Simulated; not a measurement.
# Ga4CaBaO8, PBE: a self-consistent calculation at fixed positions

Program: an electronic-structure code (development build), plane waves with its own PAW datasets. The cell is disordered. It was generated, and needn't be a real material.

## Input

Lengths are in Å, energies in eV and positions fractional. Keys for the starting density, mixing and convergence are left out.

```yaml
crystal:
  lattice:
    - [5.926035, 0.573835, -0.33863]
    - [0.572245, 5.309244, -0.273229]
    - [0.053561, -0.450105, 6.505527]
  atoms:
    - { symbol: Ga, position: [0.868469, 0.469302, 0.759765] }
    - { symbol: Ga, position: [0.039878, 0.739939, 0.060977] }
    - { symbol: Ga, position: [0.752229, 0.114454, 0.946674] }
    - { symbol: Ga, position: [0.382028, 0.377159, 0.111495] }
    - { symbol: Ca, position: [0.909756, 0.372007, 0.308782] }
    - { symbol: Ba, position: [0.370044, 0.156499, 0.615007] }
    - { symbol: O, position: [0.050526, 0.776446, 0.486239] }
    - { symbol: O, position: [0.622319, 0.040367, 0.242152] }
    - { symbol: O, position: [0.095864, 0.207874, 0.959433] }
    - { symbol: O, position: [0.57626, 0.695208, 0.173146] }
    - { symbol: O, position: [0.535029, 0.618737, 0.605502] }
    - { symbol: O, position: [0.878773, 0.060906, 0.631395] }
    - { symbol: O, position: [0.740984, 0.824112, 0.435866] }
    - { symbol: O, position: [0.156884, 0.672424, 0.738917] }
kpoints:
  mp_grid: { grid: [3, 4, 3], shift: [0.0, 0.0, 0.5] }
magnetization:
  spin_polarized: false
scf:
  occupations: { method: fermi_dirac }
  lower_state_search: "off"
hamiltonian:
  pseudopotentials: { kind: paw }
  xc: pbe
basis:
  ecutwfc: 420
```

## Result

- Free energy: -27421.1840 eV per cell, -1958.6560 eV per atom (its zero depends on the PAW datasets)
- Energy extrapolated to zero smearing: -27421.0818 eV per cell
- Valence electrons: 120
- k-points at the start of the run: 19
- Spin: not polarised

Electrons near each atom are the smooth valence density's integral over a sphere (radii in Å: Ga 1.40, Ca 1.40, Ba 1.40, O 0.95). The spheres may overlap, only waves up to 11 Å⁻¹ are summed, and the values aren't ionic charges.

| Atom | Electrons |
|---|---|
| Ga 1 | 11.96 |
| Ga 2 | 11.93 |
| Ga 3 | 12.15 |
| Ga 4 | 11.95 |
| Ca 5 | 8.48 |
| Ba 6 | 7.41 |
| O 7 | 5.35 |
| O 8 | 5.44 |
| O 9 | 5.54 |
| O 10 | 5.37 |
| O 11 | 5.39 |
| O 12 | 5.45 |
| O 13 | 5.31 |
| O 14 | 5.43 |

Long-wave Fourier components of the smooth valence density, as the integral over the cell of the density times exp(-iG·r), in electrons:

| h k l | d, Å | Re | Im |
|---|---|---|---|
| 0 0 1 | 6.472 | 11.9 | 2.22 |
| 1 0 0 | 5.834 | 14.6 | 16.0 |
| 0 1 0 | 5.202 | -6.50 | -2.00 |
| 1 0 -1 | 4.403 | 4.62 | -14.7 |
| 1 1 0 | 4.337 | 0.18 | 16.8 |
| 0 1 -1 | 4.291 | -5.36 | -9.72 |
| 1 0 1 | 4.266 | 2.33 | 7.80 |
| 0 1 1 | 3.853 | 0.79 | -12.1 |
| 1 1 -1 | 3.812 | -2.27 | 8.36 |
| 1 -1 0 | 3.546 | -4.87 | 2.06 |
| 1 1 1 | 3.425 | 14.5 | 19.3 |
| 0 0 2 | 3.236 | 3.14 | -16.4 |
| 1 -1 1 | 3.186 | 1.57 | -6.15 |
| 1 -1 -1 | 3.040 | -6.04 | 10.7 |

This state isn't known to be the ground state.
